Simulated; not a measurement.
# O2Na5SNi, a composed functional: a self-consistent calculation at fixed positions

Program: an electronic-structure code (development build), plane waves with its own PAW datasets. The cell is disordered. It was generated, and needn't be a real material.

## Input

Lengths are in Å, energies in eV and positions fractional. Keys for the starting density, mixing and convergence are left out.

```yaml
crystal:
  lattice:
    - [4.668874, -0.24165, 0.554912]
    - [0.662545, 5.578416, 0.120694]
    - [-1.126246, 0.191151, 6.514045]
  atoms:
    - { symbol: O, position: [0.586397, 0.572385, 0.694138] }
    - { symbol: O, position: [0.045971, 0.367193, 0.970472] }
    - { symbol: Na, position: [0.730521, 0.921893, 0.894586] }
    - { symbol: Na, position: [0.692461, 0.858366, 0.341221] }
    - { symbol: Na, position: [0.211674, 0.885481, 0.619398] }
    - { symbol: Na, position: [0.548096, 0.41517, 0.036909] }
    - { symbol: S, position: [0.202603, 0.653553, 0.273822] }
    - { symbol: Na, position: [0.886553, 0.344566, 0.458468] }
    - { symbol: Ni, position: [0.179532, 0.073187, 0.17985] }
kpoints:
  mp_grid: { grid: [4, 3, 3], shift: [0.5, 0.5, 0.0] }
magnetization:
  spin_polarized: false
scf:
  occupations: { method: fermi_dirac }
  lower_state_search: "off"
hamiltonian:
  pseudopotentials: { kind: paw }
  xc:
    exchange: { pbe: { weight: 1.0, kappa: 1.152, mu: 0.1502 } }
    correlation: pbe
basis:
  ecutwfc: 420
```

## Result

- Free energy: -15217.0516 eV per cell, -1690.7835 eV per atom (its zero depends on the PAW datasets)
- Energy extrapolated to zero smearing: -15216.9801 eV per cell
- Valence electrons: 81
- k-points at the start of the run: 18
- Spin: not polarised

Electrons near each atom are the smooth valence density's integral over a sphere (radii in Å: O 0.95, Na 1.40, S 1.32, Ni 1.38). The spheres may overlap, only waves up to 11 Å⁻¹ are summed, and the values aren't ionic charges.

| Atom | Electrons |
|---|---|
| O 1 | 5.40 |
| O 2 | 5.37 |
| Na 3 | 8.23 |
| Na 4 | 8.42 |
| Na 5 | 8.32 |
| Na 6 | 8.39 |
| S 7 | 5.23 |
| Na 8 | 8.30 |
| Ni 9 | 17.33 |

Long-wave Fourier components of the smooth valence density, as its integral over the cell times exp(-iG·r), in electrons:

| h k l | d, Å | Re | Im |
|---|---|---|---|
| 0 0 1 | 6.600 | 6.19 | -14.1 |
| 0 1 0 | 5.603 | 9.50 | -0.40 |
| 1 0 0 | 4.689 | 5.20 | -2.73 |
| 0 1 1 | 4.344 | -6.76 | -19.3 |
| 0 1 -1 | 4.202 | 8.23 | -0.64 |
| 1 0 -1 | 3.929 | 6.75 | 4.41 |
| 1 1 0 | 3.727 | 3.27 | -20.5 |
| 1 0 1 | 3.725 | -13.7 | -10.0 |
| 1 -1 0 | 3.478 | 11.9 | -1.06 |
| 0 0 2 | 3.300 | 0.25 | -4.84 |
| 1 1 -1 | 3.277 | 3.44 | 1.77 |
| 1 1 1 | 3.215 | -9.62 | 12.0 |
| 1 -1 -1 | 3.160 | 17.6 | 6.10 |
| 1 -1 1 | 3.000 | 11.4 | -6.08 |

This state isn't known to be the ground state.
